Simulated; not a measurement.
# ZrIr3, PBE with spin-orbit coupling: a self-consistent calculation at fixed positions

Program: an electronic-structure code (development build), plane waves with its own PAW datasets. The cell is a known structure type with other elements put in, then strained and with its atoms displaced. It was generated, and needn't be a real material.

## Input

Lengths are in Å, energies in eV and positions fractional. Keys for the starting density, mixing and convergence are left out.

```yaml
crystal:
  lattice:
    - [3.953316, -0.017096, 0.003162]
    - [-0.017096, 3.984085, -0.033881]
    - [0.003162, -0.033881, 3.943186]
  atoms:
    - { symbol: Zr, position: [0.982558, 0.933432, 0.975757] }
    - { symbol: Ir, position: [0.988431, 0.504487, 0.525456], spin: 1, spin_axis: [0.0008, -0.00859, 0.99996] }
    - { symbol: Ir, position: [0.498091, 0.969819, 0.543609], spin: 1, spin_axis: [0.0008, -0.00859, 0.99996] }
    - { symbol: Ir, position: [0.470734, 0.474043, 0.96406], spin: 1, spin_axis: [0.0008, -0.00859, 0.99996] }
kpoints:
  mp_grid: { grid: [5, 5, 5], shift: [0.5, 0.0, 0.0] }
magnetization:
  noncollinear: true
  spin_orbit: true
scf:
  occupations: { method: fermi_dirac }
hamiltonian:
  pseudopotentials: { kind: paw_fr }
  xc: pbe
basis:
  ecutwfc: 420
```

## Result

- Free energy: -40087.9381 eV per cell, -10021.9845 eV per atom (its zero depends on the PAW datasets)
- Energy extrapolated to zero smearing: -40087.8945 eV per cell
- Valence electrons: 63
- k-points at the start of the run: 125
- Spin: spinor wavefunctions, with every site's spin moment under 0.01 μB

Electrons near each atom are the smooth valence density's integral over a sphere (radii in Å: Zr 1.40, Ir 1.40). The spheres may overlap, only waves up to 11 Å⁻¹ are summed, and the values aren't ionic charges.

| Atom | Electrons |
|---|---|
| Zr 1 | 10.60 |
| Ir 2 | 16.24 |
| Ir 3 | 16.22 |
| Ir 4 | 16.22 |

Long-wave Fourier components of the smooth valence density, as its integral over the cell times exp(-iG·r), in electrons:

| h k l | d, Å | Re | Im |
|---|---|---|---|
| 0 1 0 | 3.983 | -5.27 | 3.91 |
| 1 0 0 | 3.953 | -4.39 | -0.65 |
| 0 0 1 | 3.943 | -4.31 | 9.28 |
| 0 1 -1 | 2.826 | -3.07 | -0.93 |
| 1 -1 0 | 2.818 | -3.89 | -0.80 |
| 1 1 0 | 2.794 | -4.90 | 3.68 |
| 1 0 1 | 2.794 | -3.49 | -3.83 |
| 1 0 -1 | 2.790 | -3.90 | 0.59 |
| 0 1 1 | 2.779 | -4.08 | -1.45 |
| 1 -1 1 | 2.307 | 24.6 | -2.44 |
| 1 1 -1 | 2.292 | 24.0 | 7.03 |
| 1 -1 -1 | 2.279 | 24.2 | -0.69 |
| 1 1 1 | 2.268 | 22.8 | 4.93 |
| 0 2 0 | 1.992 | 18.2 | 5.86 |

This state isn't known to be the ground state.
